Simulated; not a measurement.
# F7Rb3Hg2, a composed functional: a self-consistent calculation at fixed positions

Program: an electronic-structure code (development build), plane waves with its own PAW datasets. The cell is a known structure type with other elements put in, then strained and with its atoms displaced. It was generated, and needn't be a real material.

## Input

Lengths are in Å, energies in eV and positions fractional. Keys for the starting density, mixing and convergence are left out.

```yaml
crystal:
  lattice:
    - [0.030408, 4.445638, -0.020523]
    - [4.594846, 0.030408, -0.025598]
    - [2.37582, 2.288689, -11.086371]
  atoms:
    - { symbol: F, position: [0.202343, 0.196875, 0.610829] }
    - { symbol: F, position: [0.825248, 0.777968, 0.381914] }
    - { symbol: Rb, position: [0.307705, 0.322507, 0.357536] }
    - { symbol: Rb, position: [0.690068, 0.685436, 0.636382] }
    - { symbol: Rb, position: [0.490104, 0.486914, 0.009494] }
    - { symbol: F, position: [0.104113, 0.598264, 0.822447] }
    - { symbol: F, position: [0.587108, 0.074385, 0.808794] }
    - { symbol: F, position: [0.926514, 0.395485, 0.189925] }
    - { symbol: F, position: [0.379786, 0.895491, 0.182737] }
    - { symbol: F, position: [0.01292, 0.972918, 0.007241] }
    - { symbol: Hg, position: [0.10537, 0.100808, 0.80174] }
    - { symbol: Hg, position: [0.918894, 0.910012, 0.200101] }
kpoints:
  mp_grid: { grid: [4, 4, 2], shift: [0.0, 0.5, 0.5] }
magnetization:
  spin_polarized: false
scf:
  occupations: { method: fermi_dirac, width: 0.0126 }
  lower_state_search: "off"
hamiltonian:
  pseudopotentials: { kind: paw }
  xc: { exchange: r2scan, correlation: pbesol }
basis:
  ecutwfc: 500
```

## Result

- Free energy: -43223.6880 eV per cell, -3601.9740 eV per atom (its zero depends on the PAW datasets)
- Energy extrapolated to zero smearing: -43223.6880 eV per cell
- Valence electrons: 116
- k-points at the start of the run: 16
- Spin: not polarised

Electrons near each atom are the smooth valence density's integral over a sphere (radii in Å: F 0.96, Rb 1.40, Hg 1.40). The spheres may overlap, only waves up to 11 Å⁻¹ are summed, and the values aren't ionic charges.

| Atom | Electrons |
|---|---|
| F 1 | 6.73 |
| F 2 | 6.76 |
| Rb 3 | 7.47 |
| Rb 4 | 7.46 |
| Rb 5 | 7.46 |
| F 6 | 6.72 |
| F 7 | 6.74 |
| F 8 | 6.74 |
| F 9 | 6.78 |
| F 10 | 6.74 |
| Hg 11 | 18.52 |
| Hg 12 | 18.76 |

Long-wave Fourier components of the smooth valence density, as its integral over the cell times exp(-iG·r), in electrons:

| h k l | d, Å | Re | Im |
|---|---|---|---|
| 0 0 1 | 11.062 | 17.2 | -1.41 |
| 0 0 2 | 5.531 | -32.9 | -0.94 |
| 0 1 1 | 4.508 | 25.2 | 1.79 |
| 0 1 0 | 4.488 | 24.9 | 0.90 |
| 1 0 1 | 4.366 | 22.8 | -6.09 |
| 1 0 0 | 4.351 | 27.5 | -5.38 |
| 0 1 2 | 3.919 | -11.2 | -0.64 |
| 0 1 -1 | 3.880 | -6.60 | -0.22 |
| 1 0 2 | 3.822 | -10.0 | 1.66 |
| 1 0 -1 | 3.792 | -6.33 | 1.10 |
| 0 0 3 | 3.688 | -19.2 | 0.10 |
| 1 1 1 | 3.216 | 34.3 | -3.43 |
| 0 1 3 | 3.205 | -21.8 | 0.33 |
| 1 -1 0 | 3.174 | 33.5 | -2.94 |

This state isn't known to be the ground state.
